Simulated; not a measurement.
# Cd2Mg2, PBE: a self-consistent calculation at fixed positions

Program: an electronic-structure code (development build), plane waves with its own PAW datasets. The cell is strained, with displaced atoms. It was generated, and needn't be a real material.

## Input

Lengths are in Å, energies in eV and positions fractional. Keys for the starting density, mixing and convergence are left out.

```yaml
crystal:
  lattice:
    - [5.114536, -0.108607, -0.070718]
    - [-0.070025, 3.226472, -0.030983]
    - [-0.074559, -0.050663, 5.361217]
  atoms:
    - { symbol: Cd, position: [0.278001, 0.958691, 0.175065] }
    - { symbol: Cd, position: [0.766799, 0.050032, 0.805769] }
    - { symbol: Mg, position: [0.282588, 0.490631, 0.697665] }
    - { symbol: Mg, position: [0.746836, 0.455481, 0.339576] }
kpoints:
  mp_grid: { grid: [4, 6, 4], shift: [0.5, 0.5, 0.5] }
magnetization:
  spin_polarized: false
scf:
  occupations: { method: fermi_dirac }
  lower_state_search: "off"
hamiltonian:
  pseudopotentials: { kind: paw }
  xc: pbe
basis:
  ecutwfc: 420
```

## Result

- Free energy: -20356.7803 eV per cell, -5089.1951 eV per atom (its zero depends on the PAW datasets)
- Energy extrapolated to zero smearing: -20356.7520 eV per cell
- Valence electrons: 60
- k-points at the start of the run: 48
- Spin: not polarised

Electrons near each atom are the smooth valence density's integral over a sphere (radii in Å: Cd 1.40, Mg 1.40). The spheres may overlap, only waves up to 11 Å⁻¹ are summed, and the values aren't ionic charges.

| Atom | Electrons |
|---|---|
| Cd 1 | 18.75 |
| Cd 2 | 18.77 |
| Mg 3 | 8.87 |
| Mg 4 | 8.87 |

Long-wave Fourier components of the smooth valence density, as its integral over the cell times exp(-iG·r), in electrons:

| h k l | d, Å | Re | Im |
|---|---|---|---|
| 0 0 1 | 5.359 | 6.44 | 1.71 |
| 1 0 0 | 5.109 | -3.12 | 0.35 |
| 1 0 -1 | 3.752 | 13.9 | -5.86 |
| 1 0 1 | 3.647 | -13.8 | -0.77 |
| 0 1 0 | 3.224 | 12.8 | -3.20 |
| 0 1 -1 | 2.787 | 10.0 | 1.78 |
| 1 -1 0 | 2.781 | -8.00 | 0.90 |
| 0 1 1 | 2.738 | 20.6 | 0.77 |
| 0 0 2 | 2.679 | -24.9 | -0.08 |
| 1 1 0 | 2.675 | 9.03 | -0.80 |
| 2 0 0 | 2.555 | -35.3 | 8.91 |
| 1 -1 1 | 2.470 | -33.7 | 5.51 |
| 1 -1 -1 | 2.467 | 28.3 | -4.62 |
| 1 1 -1 | 2.424 | 31.5 | -3.14 |

This state isn't known to be the ground state.
